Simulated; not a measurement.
# Se2O6Pb2, a composed functional: a self-consistent calculation at fixed positions

Program: an electronic-structure code (development build), plane waves with its own PAW datasets. The cell matches entry 1526029 of the Crystallography Open Database, at 1.044 times its volume per atom.

## Input

Lengths are in Å, energies in eV and positions fractional. Keys for the starting density, mixing and convergence are left out.

```yaml
crystal:
  lattice:
    - [5.234617, 0.0, 4.216692]
    - [0.0, 5.559104, 0.0]
    - [-1.775129, 0.0, 4.216692]
  atoms:
    - { symbol: Se, position: [0.3381, 0.75, 0.5866] }
    - { symbol: Se, position: [0.6619, 0.25, 0.4134] }
    - { symbol: O, position: [0.8283, 0.0297, 0.3036] }
    - { symbol: O, position: [0.1717, 0.5297, 0.6964] }
    - { symbol: O, position: [0.1717, 0.9703, 0.6964] }
    - { symbol: O, position: [0.8283, 0.4703, 0.3036] }
    - { symbol: Pb, position: [0.1979, 0.25, 0.1402] }
    - { symbol: Pb, position: [0.8021, 0.75, 0.8598] }
    - { symbol: O, position: [0.6221, 0.25, 0.8169] }
    - { symbol: O, position: [0.3779, 0.75, 0.1831] }
kpoints:
  mp_grid: { grid: [3, 3, 4], shift: [0.0, 0.0, 0.5] }
magnetization:
  spin_polarized: false
scf:
  occupations: { method: fermi_dirac }
  lower_state_search: "off"
hamiltonian:
  pseudopotentials: { kind: paw }
  xc: { exchange: r2scan, correlation: pbe }
basis:
  ecutwfc: 500
```

## Result

- Free energy: -38199.8419 eV per cell, -3819.9842 eV per atom (its zero depends on the PAW datasets)
- Energy extrapolated to zero smearing: -38199.8419 eV per cell
- Valence electrons: 96
- k-points at the start of the run: 12
- Spin: not polarised

Electrons near each atom are the smooth valence density's integral over a sphere (radii in Å: Se 1.40, O 0.95, Pb 1.40). The spheres may overlap, only waves up to 11 Å⁻¹ are summed, and the values aren't ionic charges.

| Atom | Electrons |
|---|---|
| Se 1 | 17.01 |
| Se 2 | 17.01 |
| O 3 | 5.85 |
| O 4 | 5.85 |
| O 5 | 5.85 |
| O 6 | 5.85 |
| Pb 7 | 11.68 |
| Pb 8 | 11.68 |
| O 9 | 5.67 |
| O 10 | 5.67 |

Long-wave Fourier components of the smooth valence density, as its integral over the cell times exp(-iG·r), in electrons:

| h k l | d, Å | Re | Im |
|---|---|---|---|
| 1 0 0 | 6.461 | -4.99 | 0.00 |
| 0 0 1 | 4.397 | -11.9 | 0.00 |
| 1 0 1 | 4.217 | 16.5 | 0.00 |
| 1 1 0 | 4.214 | 13.7 | 0.00 |
| 1 -1 0 | 4.214 | -13.7 | 0.00 |
| 0 1 1 | 3.449 | -19.4 | 0.00 |
| 0 1 -1 | 3.449 | 19.4 | 0.00 |
| 1 1 1 | 3.360 | -30.3 | 0.00 |
| 1 -1 1 | 3.360 | 30.3 | 0.00 |
| 1 0 -1 | 3.243 | -0.26 | 0.00 |
| 2 0 0 | 3.230 | -32.4 | 0.00 |
| 2 0 1 | 3.033 | 9.42 | 0.00 |
| 1 1 -1 | 2.801 | -16.6 | 0.00 |
| 1 -1 -1 | 2.801 | 16.6 | 0.00 |

This state isn't known to be the ground state.
